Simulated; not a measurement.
# PbF6Rb2, B3LYP5: a self-consistent calculation at fixed positions

Program: an electronic-structure code (development build), plane waves with its own PAW datasets. The cell is a known structure type with other elements put in, at an estimated volume. It was generated, and needn't be a real material.

## Input

Lengths are in Å, energies in eV and positions fractional. Keys for the starting density, mixing and convergence are left out.

```yaml
crystal:
  lattice:
    - [3.063659, 5.306409, 0.0]
    - [-3.063659, 5.306409, 0.0]
    - [0.0, 0.0, 4.823757]
  atoms:
    - { symbol: Pb, position: [0.0, 0.0, 0.0] }
    - { symbol: F, position: [0.3151, 0.8425, 0.2231] }
    - { symbol: F, position: [0.8424, 0.3151, 0.2231] }
    - { symbol: F, position: [0.8425, 0.8424, 0.2231] }
    - { symbol: F, position: [0.1576, 0.1575, 0.7769] }
    - { symbol: F, position: [0.1575, 0.6849, 0.7769] }
    - { symbol: F, position: [0.6849, 0.1576, 0.7769] }
    - { symbol: Rb, position: [0.3333, 0.3334, 0.2971] }
    - { symbol: Rb, position: [0.6667, 0.6666, 0.7029] }
kpoints:
  mp_grid: { grid: [2, 2, 3], shift: [0, 0, 0] }
magnetization:
  spin_polarized: false
scf:
  occupations: { method: cold, width: 0.0783 }
hamiltonian:
  pseudopotentials: { kind: paw }
  xc: b3lyp5
basis:
  ecutwfc: 420
```

## Result

The hybrid ran on the mesh above. Its free energy and density were then corrected to a 4×4×4 mesh, by adding the change that a BLYP run showed between the two meshes.

- Free energy: -23326.7692 eV per cell, -2591.8632 eV per atom (its zero depends on the PAW datasets)
- Valence electrons: 74
- k-points at the start of the run: 6
- Spin: not polarised

Electrons near each atom are the smooth valence density's integral over a sphere (radii in Å: Pb 1.40, F 0.96, Rb 1.40). The spheres may overlap, only waves up to 11 Å⁻¹ are summed, and the values aren't ionic charges.

| Atom | Electrons |
|---|---|
| Pb 1 | 12.70 |
| F 2 | 6.76 |
| F 3 | 6.76 |
| F 4 | 6.76 |
| F 5 | 6.76 |
| F 6 | 6.76 |
| F 7 | 6.76 |
| Rb 8 | 7.44 |
| Rb 9 | 7.44 |

Long-wave Fourier components of the smooth valence density, as its integral over the cell times exp(-iG·r), in electrons:

| h k l | d, Å | Re | Im |
|---|---|---|---|
| 0 1 0 | 5.306 | 13.3 | 0.00 |
| 1 0 0 | 5.306 | 13.3 | 0.00 |
| 1 1 0 | 5.306 | 13.3 | 0.00 |
| 0 0 1 | 4.824 | 13.1 | 0.00 |
| 0 1 1 | 3.569 | 11.9 | 0.00 |
| 0 1 -1 | 3.569 | 10.9 | 0.00 |
| 1 0 1 | 3.569 | 11.9 | 0.00 |
| 1 0 -1 | 3.569 | 10.9 | 0.00 |
| 1 1 1 | 3.569 | 10.9 | 0.00 |
| 1 1 -1 | 3.569 | 11.9 | 0.00 |
| 1 2 0 | 3.064 | 5.23 | -0.01 |
| 1 -1 0 | 3.064 | 5.23 | -0.01 |
| 2 1 0 | 3.064 | 5.23 | 0.01 |
| 0 2 0 | 2.653 | -12.2 | 0.00 |

This state isn't known to be the ground state.
